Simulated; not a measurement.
# Au4Sn4Na4RhTl2Ti, r2SCAN: a self-consistent calculation at fixed positions

Program: an electronic-structure code (development build), plane waves with its own PAW datasets. The cell is a stack of two films. It was generated, and needn't be a real material.

## Input

Lengths are in Å, energies in eV and positions fractional. Keys for the starting density, mixing and convergence are left out.

```yaml
crystal:
  lattice:
    - [6.868473, 0.111958, -0.034789]
    - [-0.073034, -4.441439, -0.033756]
    - [-0.060576, 0.090103, 12.194196]
  atoms:
    - { symbol: Au, position: [0.339123, 0.947359, 0.26989] }
    - { symbol: Au, position: [0.91326, 0.439499, 0.466875] }
    - { symbol: Au, position: [0.822904, 0.936403, 0.088941] }
    - { symbol: Au, position: [0.409318, 0.449856, 0.640224] }
    - { symbol: Sn, position: [0.458278, 0.941985, 0.041812] }
    - { symbol: Sn, position: [0.78086, 0.438657, 0.692045] }
    - { symbol: Sn, position: [0.966353, 0.944455, 0.319895] }
    - { symbol: Sn, position: [0.284248, 0.461892, 0.400733] }
    - { symbol: Na, position: [0.610556, 0.935826, 0.48282] }
    - { symbol: Na, position: [0.645831, 0.445669, 0.247996] }
    - { symbol: Na, position: [0.111225, 0.937484, 0.609563] }
    - { symbol: Na, position: [0.111264, 0.426604, 0.119651] }
    - { symbol: Rh, position: [0.326759, 0.628636, 0.862482] }
    - { symbol: Tl, position: [0.573467, 0.11801, 0.870783] }
    - { symbol: Tl, position: [0.837922, 0.637977, 0.865082] }
    - { symbol: Ti, position: [0.093288, 0.153969, 0.867977] }
kpoints:
  mp_grid: { grid: [3, 4, 2], shift: [0.5, 0.5, 0.0] }
magnetization:
  spin_polarized: false
scf:
  occupations: { method: fermi_dirac }
  lower_state_search: "off"
hamiltonian:
  pseudopotentials: { kind: paw }
  xc: r2scan
basis:
  ecutwfc: 500
```

## Result

- Free energy: -114597.1205 eV per cell, -7162.3200 eV per atom (its zero depends on the PAW datasets)
- Energy extrapolated to zero smearing: -114596.9951 eV per cell
- Valence electrons: 223
- k-points at the start of the run: 12
- Spin: not polarised

Electrons near each atom are the smooth valence density's integral over a sphere (radii in Å: Au 1.40, Sn 1.40, Na 1.40, Rh 1.40, Tl 1.40, Ti 1.40). The spheres may overlap, only waves up to 11 Å⁻¹ are summed, and the values aren't ionic charges.

| Atom | Electrons |
|---|---|
| Au 1 | 17.95 |
| Au 2 | 17.90 |
| Au 3 | 17.88 |
| Au 4 | 17.83 |
| Sn 5 | 12.50 |
| Sn 6 | 12.53 |
| Sn 7 | 12.26 |
| Sn 8 | 12.27 |
| Na 9 | 8.30 |
| Na 10 | 8.31 |
| Na 11 | 8.28 |
| Na 12 | 8.28 |
| Rh 13 | 16.20 |
| Tl 14 | 11.63 |
| Tl 15 | 11.72 |
| Ti 16 | 10.60 |

Long-wave Fourier components of the smooth valence density, as its integral over the cell times exp(-iG·r), in electrons:

| h k l | d, Å | Re | Im |
|---|---|---|---|
| 0 0 1 | 12.193 | 1.48 | 0.72 |
| 1 0 0 | 6.865 | -2.64 | -3.84 |
| 0 0 2 | 6.096 | -2.44 | 18.3 |
| 1 0 -1 | 6.009 | -5.32 | 14.3 |
| 1 0 1 | 5.956 | -11.1 | -4.28 |
| 1 0 -2 | 4.582 | -4.38 | 6.24 |
| 1 0 2 | 4.535 | 20.1 | 15.5 |
| 0 1 0 | 4.439 | -3.84 | 4.56 |
| 0 1 -1 | 4.192 | 22.2 | 43.0 |
| 0 1 1 | 4.151 | 37.1 | -18.8 |
| 0 0 3 | 4.064 | -7.23 | 7.49 |
| 1 -1 0 | 3.785 | -4.07 | 6.32 |
| 1 1 0 | 3.673 | -0.04 | -0.86 |
| 1 -1 1 | 3.622 | 0.88 | 17.6 |

This state isn't known to be the ground state.
